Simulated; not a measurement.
# Hg4Br4Ag4S4, PBE: a self-consistent calculation at fixed positions

Program: an electronic-structure code (development build), plane waves with its own PAW datasets. The cell matches entry 1509152 of the Crystallography Open Database, at 0.982 times its volume per atom.

## Input

Lengths are in Å, energies in eV and positions fractional. Keys for the starting density, mixing and convergence are left out.

```yaml
crystal:
  lattice:
    - [9.589132, 0.0, 0.0]
    - [0.0, 4.63256, 0.0]
    - [0.0, 0.0, 9.368486]
  atoms:
    - { symbol: Hg, position: [0.25, 0.5, 0.76843] }
    - { symbol: Hg, position: [0.75, 0.5, 0.23157] }
    - { symbol: Br, position: [0.25, 0.0, 0.984] }
    - { symbol: Br, position: [0.75, 0.0, 0.016] }
    - { symbol: Br, position: [0.25, 0.0, 0.4843] }
    - { symbol: Br, position: [0.75, 0.0, 0.5157] }
    - { symbol: Ag, position: [0.0768, 0.0, 0.2061] }
    - { symbol: Ag, position: [0.4232, 0.0, 0.2061] }
    - { symbol: Ag, position: [0.5768, 0.0, 0.7939] }
    - { symbol: Ag, position: [0.9232, 0.0, 0.7939] }
    - { symbol: S, position: [0.0058, 0.5, 0.7497] }
    - { symbol: S, position: [0.4942, 0.5, 0.7497] }
    - { symbol: S, position: [0.5058, 0.5, 0.2503] }
    - { symbol: S, position: [0.9942, 0.5, 0.2503] }
    - { symbol: Hg, position: [0.0, 0.5, 0.5] }
    - { symbol: Hg, position: [0.5, 0.5, 0.5] }
kpoints:
  mp_grid: { grid: [2, 4, 2], shift: [0.5, 0.5, 0.5] }
magnetization:
  spin_polarized: false
scf:
  occupations: { method: fermi_dirac }
  lower_state_search: "off"
hamiltonian:
  pseudopotentials: { kind: paw }
  xc: pbe
basis:
  ecutwfc: 420
```

## Result

- Free energy: -100361.3834 eV per cell, -6272.5865 eV per atom (its zero depends on the PAW datasets)
- Energy extrapolated to zero smearing: -100361.3834 eV per cell
- Valence electrons: 208
- k-points at the start of the run: 2
- Spin: not polarised

Electrons near each atom are the smooth valence density's integral over a sphere (radii in Å: Hg 1.40, Br 1.40, Ag 1.40, S 1.32). The spheres may overlap, only waves up to 11 Å⁻¹ are summed, and the values aren't ionic charges.

| Atom | Electrons |
|---|---|
| Hg 1 | 18.66 |
| Hg 2 | 18.66 |
| Br 3 | 6.10 |
| Br 4 | 6.10 |
| Br 5 | 6.03 |
| Br 6 | 6.03 |
| Ag 7 | 18.02 |
| Ag 8 | 18.02 |
| Ag 9 | 18.02 |
| Ag 10 | 18.02 |
| S 11 | 5.49 |
| S 12 | 5.49 |
| S 13 | 5.49 |
| S 14 | 5.49 |
| Hg 15 | 18.66 |
| Hg 16 | 18.66 |

Long-wave Fourier components of the smooth valence density, as the integral over the cell of the density times exp(-iG·r), in electrons:

| h k l | d, Å | Re | Im |
|---|---|---|---|
| 0 0 1 | 9.368 | -13.8 | 0.00 |
| 1 0 1 | 6.701 | 5.43 | 0.00 |
| 1 0 -1 | 6.701 | -5.43 | 0.00 |
| 2 0 0 | 4.795 | 33.6 | 0.00 |
| 0 0 2 | 4.684 | -50.8 | 0.00 |
| 0 1 0 | 4.633 | 1.47 | 0.00 |
| 2 0 1 | 4.268 | -25.1 | 0.00 |
| 2 0 -1 | 4.268 | -25.1 | 0.00 |
| 1 0 2 | 4.209 | -4.19 | 0.00 |
| 1 0 -2 | 4.209 | 4.19 | 0.00 |
| 0 1 1 | 4.153 | 43.5 | 0.00 |
| 0 1 -1 | 4.153 | 43.5 | 0.00 |
| 1 1 1 | 3.811 | -55.6 | 0.00 |
| 1 1 -1 | 3.811 | 55.6 | 0.00 |

This state isn't known to be the ground state.
